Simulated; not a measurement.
# Ni2Si2Yb, PBE: a self-consistent calculation at fixed positions

Program: an electronic-structure code (development build), plane waves with its own PAW datasets. The cell is strained, with displaced atoms. It was generated, and needn't be a real material.

## Input

Lengths are in Å, energies in eV and positions fractional. Keys for the starting density, mixing and convergence are left out.

```yaml
crystal:
  lattice:
    - [-0.001221, 3.941662, -0.018003]
    - [3.921576, -0.001221, 0.093701]
    - [1.845898, 1.992177, -4.984824]
  atoms:
    - { symbol: Ni, position: [0.72963, 0.267749, 0.490141] }
    - { symbol: Ni, position: [0.27681, 0.729235, 0.507806] }
    - { symbol: Si, position: [0.31531, 0.410403, 0.28652] }
    - { symbol: Si, position: [0.554774, 0.642601, 0.791356] }
    - { symbol: Yb, position: [0.018266, 0.072723, 0.945984] }
kpoints:
  mp_grid: { grid: [5, 5, 4], shift: [0.0, 0.5, 0.5] }
magnetization:
  spin_polarized: false
scf:
  occupations: { method: fermi_dirac }
  lower_state_search: "off"
hamiltonian:
  pseudopotentials: { kind: paw }
  xc: pbe
basis:
  ecutwfc: 420
```

## Result

- Free energy: -26748.4068 eV per cell, -5349.6814 eV per atom (its zero depends on the PAW datasets)
- Energy extrapolated to zero smearing: -26748.3039 eV per cell
- Valence electrons: 68
- k-points at the start of the run: 50
- Spin: not polarised

Electrons near each atom are the smooth valence density's integral over a sphere (radii in Å: Ni 1.38, Si 1.40, Yb 1.40). The spheres may overlap, only waves up to 11 Å⁻¹ are summed, and the values aren't ionic charges.

| Atom | Electrons |
|---|---|
| Ni 1 | 17.94 |
| Ni 2 | 18.09 |
| Si 3 | 4.07 |
| Si 4 | 3.66 |
| Yb 5 | 22.11 |

Long-wave Fourier components of the smooth valence density, as its integral over the cell times exp(-iG·r), in electrons:

| h k l | d, Å | Re | Im |
|---|---|---|---|
| 0 0 1 | 5.018 | -12.9 | 6.61 |
| 0 1 0 | 3.709 | 10.2 | -7.69 |
| 1 0 1 | 3.680 | 21.5 | 3.58 |
| 1 0 0 | 3.658 | 11.4 | -3.02 |
| 0 1 1 | 3.594 | 17.9 | -1.19 |
| 1 -1 0 | 2.779 | -9.14 | 7.01 |
| 1 1 1 | 2.778 | -9.26 | -3.51 |
| 0 1 -1 | 2.605 | 15.8 | -10.6 |
| 1 0 2 | 2.562 | 6.93 | 7.90 |
| 1 0 -1 | 2.539 | 16.1 | -5.99 |
| 0 0 2 | 2.509 | 34.8 | 10.1 |
| 0 1 2 | 2.488 | 14.4 | 2.68 |
| 1 -1 1 | 2.473 | 34.3 | 8.45 |
| 1 1 0 | 2.459 | 36.5 | -7.95 |

This state isn't known to be the ground state.
